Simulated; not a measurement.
# Sn2H2Cr2, r2SCAN: a self-consistent calculation at fixed positions

Program: an electronic-structure code (development build), plane waves with its own PAW datasets. The cell is a known structure type with other elements put in, then strained and with its atoms displaced. It was generated, and needn't be a real material.

## Input

Lengths are in Å, energies in eV and positions fractional. Keys for the starting density, mixing and convergence are left out.

```yaml
crystal:
  lattice:
    - [4.195723, -0.045549, 0.016273]
    - [-2.137309, 3.769168, 0.028911]
    - [0.020461, 0.053787, 5.256354]
  atoms:
    - { symbol: Sn, position: [0.359698, 0.690233, 0.740979] }
    - { symbol: Sn, position: [0.58394, 0.253417, 0.216716] }
    - { symbol: H, position: [0.370398, 0.6888, 0.244777] }
    - { symbol: H, position: [0.702349, 0.289573, 0.764773] }
    - { symbol: Cr, position: [0.020587, 0.0718, 0.027771] }
    - { symbol: Cr, position: [0.949732, 0.922653, 0.537702] }
kpoints:
  mp_grid: { grid: [5, 5, 4], shift: [0.5, 0.5, 0.0] }
magnetization:
  spin_polarized: false
scf:
  occupations: { method: fermi_dirac }
  lower_state_search: "off"
hamiltonian:
  pseudopotentials: { kind: paw }
  xc: r2scan
basis:
  ecutwfc: 500
```

## Result

- Free energy: -18866.5193 eV per cell, -3144.4199 eV per atom (its zero depends on the PAW datasets)
- Energy extrapolated to zero smearing: -18866.3983 eV per cell
- Valence electrons: 58
- k-points at the start of the run: 51
- Spin: not polarised

Electrons near each atom are the smooth valence density's integral over a sphere (radii in Å: Sn 1.40, H 0.66, Cr 1.40). The spheres may overlap, only waves up to 11 Å⁻¹ are summed, and the values aren't ionic charges.

| Atom | Electrons |
|---|---|
| Sn 1 | 12.47 |
| Sn 2 | 12.52 |
| H 3 | 0.51 |
| H 4 | 0.51 |
| Cr 5 | 13.54 |
| Cr 6 | 13.37 |

Long-wave Fourier components of the smooth valence density, as its integral over the cell times exp(-iG·r), in electrons:

| h k l | d, Å | Re | Im |
|---|---|---|---|
| 0 0 1 | 5.255 | 2.00 | 0.97 |
| 0 1 0 | 3.745 | 14.9 | -0.39 |
| 1 -1 0 | 3.694 | 10.4 | 1.83 |
| 1 0 0 | 3.627 | 5.54 | -0.51 |
| 0 1 1 | 3.080 | -16.2 | -13.1 |
| 1 -1 -1 | 3.026 | 11.5 | 2.30 |
| 0 1 -1 | 3.021 | 16.6 | -8.37 |
| 1 -1 1 | 3.018 | -13.2 | 2.89 |
| 1 0 1 | 3.009 | 7.63 | -0.38 |
| 1 0 -1 | 2.962 | -8.84 | -5.21 |
| 0 0 2 | 2.628 | 0.55 | -10.5 |
| 0 1 2 | 2.172 | 13.0 | -4.95 |
| 1 -2 0 | 2.166 | 22.5 | -1.63 |
| 1 0 2 | 2.145 | 22.3 | -0.23 |

This state isn't known to be the ground state.
